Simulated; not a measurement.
# PtRb2O6, PBE: a self-consistent calculation at fixed positions

Program: an electronic-structure code (development build), plane waves with its own PAW datasets. The cell is a known structure type with other elements put in, then strained and with its atoms displaced. It was generated, and needn't be a real material.

## Input

Lengths are in Å, energies in eV and positions fractional. Keys for the starting density, mixing and convergence are left out.

```yaml
crystal:
  lattice:
    - [0.008516, 4.063468, 4.095513]
    - [4.191911, 0.001489, 4.10254]
    - [4.198721, 4.077305, -0.005321]
  atoms:
    - { symbol: Pt, position: [0.983055, 0.96523, 0.065017] }
    - { symbol: Rb, position: [0.241428, 0.250552, 0.286128] }
    - { symbol: Rb, position: [0.769954, 0.740886, 0.715835] }
    - { symbol: O, position: [0.758128, 0.223083, 0.248035] }
    - { symbol: O, position: [0.287625, 0.774127, 0.222286] }
    - { symbol: O, position: [0.226474, 0.750277, 0.773972] }
    - { symbol: O, position: [0.777894, 0.231529, 0.774648] }
    - { symbol: O, position: [0.20207, 0.229455, 0.765032] }
    - { symbol: O, position: [0.727949, 0.788382, 0.242788] }
kpoints:
  mp_grid: { grid: [4, 4, 4], shift: [0.0, 0.0, 0.5] }
magnetization:
  spin_polarized: false
scf:
  occupations: { method: fermi_dirac }
  lower_state_search: "off"
hamiltonian:
  pseudopotentials: { kind: paw }
  xc: pbe
basis:
  ecutwfc: 420
```

## Result

- Free energy: -22448.4084 eV per cell, -2494.2676 eV per atom (its zero depends on the PAW datasets)
- Energy extrapolated to zero smearing: -22448.1798 eV per cell
- Valence electrons: 72
- k-points at the start of the run: 32
- Spin: not polarised

Electrons near each atom are the smooth valence density's integral over a sphere (radii in Å: Pt 1.40, Rb 1.40, O 0.95). The spheres may overlap, only waves up to 11 Å⁻¹ are summed, and the values aren't ionic charges.

| Atom | Electrons |
|---|---|
| Pt 1 | 17.81 |
| Rb 2 | 7.52 |
| Rb 3 | 7.53 |
| O 4 | 5.53 |
| O 5 | 5.44 |
| O 6 | 5.37 |
| O 7 | 5.39 |
| O 8 | 5.42 |
| O 9 | 5.57 |

Long-wave Fourier components of the smooth valence density, as its integral over the cell times exp(-iG·r), in electrons:

| h k l | d, Å | Re | Im |
|---|---|---|---|
| 0 0 1 | 4.767 | 13.4 | -5.56 |
| 1 1 1 | 4.759 | 18.8 | -0.87 |
| 0 1 0 | 4.757 | 17.6 | 2.96 |
| 1 0 0 | 4.746 | 16.6 | 1.72 |
| 0 1 1 | 4.191 | 11.9 | -3.78 |
| 1 1 0 | 4.102 | 11.2 | 1.79 |
| 1 0 1 | 4.070 | 11.4 | 0.33 |
| 1 2 1 | 2.932 | 9.99 | -2.39 |
| 1 0 -1 | 2.931 | 8.16 | -0.02 |
| 1 1 2 | 2.925 | 8.14 | -2.26 |
| 1 -1 0 | 2.914 | 9.47 | 2.57 |
| 0 1 -1 | 2.893 | 7.96 | 8.04 |
| 2 1 1 | 2.885 | 11.0 | 1.36 |
| 0 1 2 | 2.518 | 9.35 | -4.75 |

This state isn't known to be the ground state.
